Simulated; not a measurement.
# Li5O6Re, PBE: a self-consistent calculation at fixed positions

Program: an electronic-structure code (development build), plane waves with its own PAW datasets. The cell matches entry 1535231 of the Crystallography Open Database, at 0.989 times its volume per atom.

## Input

Lengths are in Å, energies in eV and positions fractional. Keys for the starting density, mixing and convergence are left out.

```yaml
crystal:
  lattice:
    - [2.524158, 4.348879, 0.0]
    - [2.524158, -4.348879, 0.0]
    - [1.733176, 0.0, -4.700515]
  atoms:
    - { symbol: Li, position: [0.6686, 0.3314, 0.0] }
    - { symbol: Li, position: [0.3314, 0.6686, 0.0] }
    - { symbol: Li, position: [0.8238, 0.1762, 0.5] }
    - { symbol: Li, position: [0.1762, 0.8238, 0.5] }
    - { symbol: O, position: [0.6184, 0.9228, 0.2361] }
    - { symbol: O, position: [0.0772, 0.3816, 0.7639] }
    - { symbol: O, position: [0.3816, 0.0772, 0.7639] }
    - { symbol: O, position: [0.9228, 0.6184, 0.2361] }
    - { symbol: O, position: [0.7756, 0.7756, 0.7723] }
    - { symbol: O, position: [0.2244, 0.2244, 0.2277] }
    - { symbol: Li, position: [0.5, 0.5, 0.5] }
    - { symbol: Re, position: [0.0, 0.0, 0.0] }
kpoints:
  mp_grid: { grid: [4, 4, 4], shift: [0.5, 0.5, 0.0] }
magnetization:
  spin_polarized: false
scf:
  occupations: { method: fermi_dirac }
  lower_state_search: "off"
hamiltonian:
  pseudopotentials: { kind: paw }
  xc: pbe
basis:
  ecutwfc: 420
```

## Result

- Free energy: -15305.1358 eV per cell, -1275.4280 eV per atom (its zero depends on the PAW datasets)
- Energy extrapolated to zero smearing: -15305.1358 eV per cell
- Valence electrons: 66
- k-points at the start of the run: 22
- Spin: not polarised

Electrons near each atom are the smooth valence density's integral over a sphere (radii in Å: Li 1.40, O 0.95, Re 1.40). The spheres may overlap, only waves up to 11 Å⁻¹ are summed, and the values aren't ionic charges.

| Atom | Electrons |
|---|---|
| Li 1 | 3.60 |
| Li 2 | 3.60 |
| Li 3 | 3.44 |
| Li 4 | 3.44 |
| O 5 | 5.77 |
| O 6 | 5.77 |
| O 7 | 5.77 |
| O 8 | 5.77 |
| O 9 | 5.77 |
| O 10 | 5.77 |
| Li 11 | 3.51 |
| Re 12 | 15.11 |

Long-wave Fourier components of the smooth valence density, as its integral over the cell times exp(-iG·r), in electrons:

| h k l | d, Å | Re | Im |
|---|---|---|---|
| 0 0 1 | 4.700 | 12.2 | 0.00 |
| 1 -1 0 | 4.349 | 11.3 | 0.00 |
| 0 1 0 | 4.160 | 11.2 | 0.00 |
| 1 0 0 | 4.160 | 11.2 | 0.00 |
| 0 1 1 | 3.728 | 9.72 | 0.00 |
| 1 0 1 | 3.728 | 9.72 | 0.00 |
| 1 -1 1 | 3.192 | 7.51 | 0.00 |
| 1 -1 -1 | 3.192 | 7.51 | 0.00 |
| 0 1 -1 | 2.731 | 4.47 | 0.00 |
| 1 0 -1 | 2.731 | 4.47 | 0.00 |
| 1 1 1 | 2.489 | 3.85 | 0.00 |
| 2 -1 0 | 2.473 | 3.98 | 0.00 |
| 1 -2 0 | 2.473 | 3.98 | 0.00 |
| 0 1 2 | 2.379 | 1.34 | 0.00 |

This state isn't known to be the ground state.
